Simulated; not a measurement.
# H2Al2Sr, a composed functional: a self-consistent calculation at fixed positions

Program: an electronic-structure code (development build), plane waves with its own PAW datasets. The cell is strained, with displaced atoms. It was generated, and needn't be a real material.

## Input

Lengths are in Å, energies in eV and positions fractional. Keys for the starting density, mixing and convergence are left out.

```yaml
crystal:
  lattice:
    - [2.23717, 3.81478, 0.10946]
    - [-2.230142, 3.810722, 0.105143]
    - [0.004504, 0.12927, 4.477329]
  atoms:
    - { symbol: H, position: [0.346385, 0.345346, 0.11837] }
    - { symbol: H, position: [0.633507, 0.695378, 0.897348] }
    - { symbol: Al, position: [0.308994, 0.36522, 0.517439] }
    - { symbol: Al, position: [0.654, 0.711981, 0.557459] }
    - { symbol: Sr, position: [0.012579, 0.974168, 0.012995] }
kpoints:
  mp_grid: { grid: [5, 5, 4], shift: [0.0, 0.0, 0.0] }
magnetization:
  spin_polarized: false
scf:
  occupations: { method: fermi_dirac }
  lower_state_search: "off"
hamiltonian:
  pseudopotentials: { kind: paw }
  xc: { exchange: { pbe: 0.51, rpbe: 0.49 }, correlation: lda }
basis:
  ecutwfc: 420
```

## Result

- Free energy: -4728.7596 eV per cell, -945.7519 eV per atom (its zero depends on the PAW datasets)
- Energy extrapolated to zero smearing: -4728.7532 eV per cell
- Valence electrons: 18
- k-points at the start of the run: 51
- Spin: not polarised

Electrons near each atom are the smooth valence density's integral over a sphere (radii in Å: H 0.66, Al 1.40, Sr 1.40). The spheres may overlap, only waves up to 11 Å⁻¹ are summed, and the values aren't ionic charges.

| Atom | Electrons |
|---|---|
| H 1 | 0.70 |
| H 2 | 0.77 |
| Al 3 | 2.30 |
| Al 4 | 2.52 |
| Sr 5 | 8.09 |

Long-wave Fourier components of the smooth valence density, as its integral over the cell times exp(-iG·r), in electrons:

| h k l | d, Å | Re | Im |
|---|---|---|---|
| 0 0 1 | 4.472 | 5.02 | 0.12 |
| 1 0 0 | 3.856 | 3.77 | -0.68 |
| 0 1 0 | 3.850 | 4.05 | 1.37 |
| 1 1 0 | 3.808 | 3.89 | 0.70 |
| 1 1 1 | 2.984 | 5.76 | -0.33 |
| 1 0 1 | 2.965 | 3.35 | -0.81 |
| 0 1 1 | 2.958 | 3.44 | 0.46 |
| 0 1 -1 | 2.879 | 5.18 | 1.01 |
| 1 0 -1 | 2.877 | 4.97 | 0.23 |
| 1 1 -1 | 2.821 | 3.23 | 0.78 |
| 0 0 2 | 2.236 | 3.34 | -0.59 |
| 1 -1 0 | 2.234 | 3.87 | -0.52 |
| 2 1 0 | 2.209 | 3.89 | 0.03 |
| 1 2 0 | 2.205 | 3.81 | 0.52 |

This state isn't known to be the ground state.
